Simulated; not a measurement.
# O6Sr2Hf2, r2SCAN: a self-consistent calculation at fixed positions

Program: an electronic-structure code (development build), plane waves with its own PAW datasets. The cell is strained, with displaced atoms. It was generated, and needn't be a real material.

## Input

Lengths are in Å, energies in eV and positions fractional. Keys for the starting density, mixing and convergence are left out.

```yaml
crystal:
  lattice:
    - [8.687645, 0.191257, -0.025268]
    - [0.095628, 4.080456, 0.034992]
    - [-0.012634, 0.034992, 3.969496]
  atoms:
    - { symbol: O, position: [0.247062, 0.001202, 0.001446] }
    - { symbol: O, position: [0.743715, 0.999113, 0.008474] }
    - { symbol: O, position: [0.998669, 0.502546, 0.996101] }
    - { symbol: O, position: [0.501428, 0.500058, 0.027682] }
    - { symbol: O, position: [0.000847, 0.000529, 0.494411] }
    - { symbol: O, position: [0.504525, 0.988944, 0.508207] }
    - { symbol: Sr, position: [0.25053, 0.499177, 0.505107] }
    - { symbol: Sr, position: [0.75066, 0.504756, 0.510687] }
    - { symbol: Hf, position: [0.991418, 0.993017, 0.993337] }
    - { symbol: Hf, position: [0.497581, 0.017173, 0.992208] }
kpoints:
  mp_grid: { grid: [2, 5, 5], shift: [0.5, 0.5, 0.5] }
magnetization:
  spin_polarized: false
scf:
  occupations: { method: fermi_dirac }
  lower_state_search: "off"
hamiltonian:
  pseudopotentials: { kind: paw }
  xc: r2scan
basis:
  ecutwfc: 500
```

## Result

- Free energy: -42007.6634 eV per cell, -4200.7663 eV per atom (its zero depends on the PAW datasets)
- Energy extrapolated to zero smearing: -42007.6634 eV per cell
- Valence electrons: 108
- k-points at the start of the run: 25
- Spin: not polarised

Electrons near each atom are the smooth valence density's integral over a sphere (radii in Å: O 0.95, Sr 1.40, Hf 1.40). The spheres may overlap, only waves up to 11 Å⁻¹ are summed, and the values aren't ionic charges.

| Atom | Electrons |
|---|---|
| O 1 | 5.71 |
| O 2 | 5.74 |
| O 3 | 5.81 |
| O 4 | 5.81 |
| O 5 | 5.85 |
| O 6 | 5.86 |
| Sr 7 | 7.96 |
| Sr 8 | 7.97 |
| Hf 9 | 24.58 |
| Hf 10 | 24.64 |

Long-wave Fourier components of the smooth valence density, as the integral over the cell of the density times exp(-iG·r), in electrons:

| h k l | d, Å | Re | Im |
|---|---|---|---|
| 1 0 0 | 8.681 | -0.16 | 1.16 |
| 2 0 0 | 4.340 | 39.4 | 1.97 |
| 0 1 0 | 4.077 | 38.7 | -0.71 |
| 0 0 1 | 3.969 | 38.4 | 1.41 |
| 1 1 0 | 3.756 | -0.40 | 3.46 |
| 1 -1 0 | 3.627 | 0.32 | -1.87 |
| 1 0 -1 | 3.619 | -0.07 | 0.27 |
| 1 0 1 | 3.600 | -0.07 | 1.14 |
| 2 1 0 | 3.041 | 34.9 | 0.65 |
| 2 0 -1 | 2.939 | 34.1 | 1.29 |
| 2 0 1 | 2.919 | 33.7 | 2.87 |
| 2 -1 0 | 2.906 | 33.7 | 2.29 |
| 3 0 0 | 2.893 | 0.07 | 2.55 |
| 0 1 1 | 2.869 | 33.5 | 0.14 |

This state isn't known to be the ground state.
